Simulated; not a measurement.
# TeK2Cl6, a composed functional: a self-consistent calculation at fixed positions

Program: an electronic-structure code (development build), plane waves with its own PAW datasets. The cell is a known structure type with other elements put in, at an estimated volume. It was generated, and needn't be a real material.

## Input

Lengths are in Å, energies in eV and positions fractional. Keys for the starting density, mixing and convergence are left out.

```yaml
crystal:
  lattice:
    - [0.0, 5.035751, 5.035751]
    - [5.035751, 0.0, 5.035751]
    - [5.035751, 5.035751, 0.0]
  atoms:
    - { symbol: Te, position: [0.0, 0.0, 0.0] }
    - { symbol: K, position: [0.25, 0.25, 0.25] }
    - { symbol: K, position: [0.75, 0.75, 0.75] }
    - { symbol: Cl, position: [0.755, 0.245, 0.245] }
    - { symbol: Cl, position: [0.245, 0.755, 0.245] }
    - { symbol: Cl, position: [0.245, 0.755, 0.755] }
    - { symbol: Cl, position: [0.755, 0.245, 0.755] }
    - { symbol: Cl, position: [0.245, 0.245, 0.755] }
    - { symbol: Cl, position: [0.755, 0.755, 0.245] }
kpoints:
  mp_grid: { grid: [2, 2, 2], shift: [0, 0, 0] }
magnetization:
  spin_polarized: false
scf:
  occupations: { method: fermi_dirac }
hamiltonian:
  pseudopotentials: { kind: paw }
  xc:
    exchange: pbe
    correlation: pbe
    exx: { coeff: 0.448, omega: 0.119 }
basis:
  ecutwfc: 420
```

## Result

The hybrid ran on the mesh above. Its free energy and density were then corrected to a 3×3×3 mesh, by adding the change that a PBE run showed between the two meshes.

- Free energy: -16561.9395 eV per cell, -1840.2155 eV per atom (its zero depends on the PAW datasets)
- Valence electrons: 76
- k-points at the start of the run: 3
- Spin: not polarised

Electrons near each atom are the smooth valence density's integral over a sphere (radii in Å: Te 1.40, K 1.40, Cl 1.28). The spheres may overlap, only waves up to 11 Å⁻¹ are summed, and the values aren't ionic charges.

| Atom | Electrons |
|---|---|
| Te 1 | 13.94 |
| K 2 | 7.78 |
| K 3 | 7.78 |
| Cl 4 | 6.26 |
| Cl 5 | 6.26 |
| Cl 6 | 6.26 |
| Cl 7 | 6.26 |
| Cl 8 | 6.26 |
| Cl 9 | 6.26 |

Long-wave Fourier components of the smooth valence density, as its integral over the cell times exp(-iG·r), in electrons:

| h k l | d, Å | Re | Im |
|---|---|---|---|
| 0 0 1 | 5.815 | 14.3 | 0.00 |
| 0 1 0 | 5.815 | 14.3 | 0.00 |
| 1 0 0 | 5.815 | 14.3 | 0.00 |
| 1 1 1 | 5.815 | 14.3 | 0.00 |
| 0 1 1 | 5.036 | 9.79 | 0.00 |
| 1 0 1 | 5.036 | 9.79 | 0.00 |
| 1 1 0 | 5.036 | 9.79 | 0.00 |
| 0 1 -1 | 3.561 | 13.2 | 0.00 |
| 1 0 -1 | 3.561 | 13.2 | 0.00 |
| 1 1 2 | 3.561 | 13.2 | 0.00 |
| 1 -1 0 | 3.561 | 13.2 | 0.00 |
| 1 2 1 | 3.561 | 13.2 | 0.00 |
| 2 1 1 | 3.561 | 13.2 | 0.00 |
| 0 1 2 | 3.037 | 9.03 | 0.00 |

This state isn't known to be the ground state.
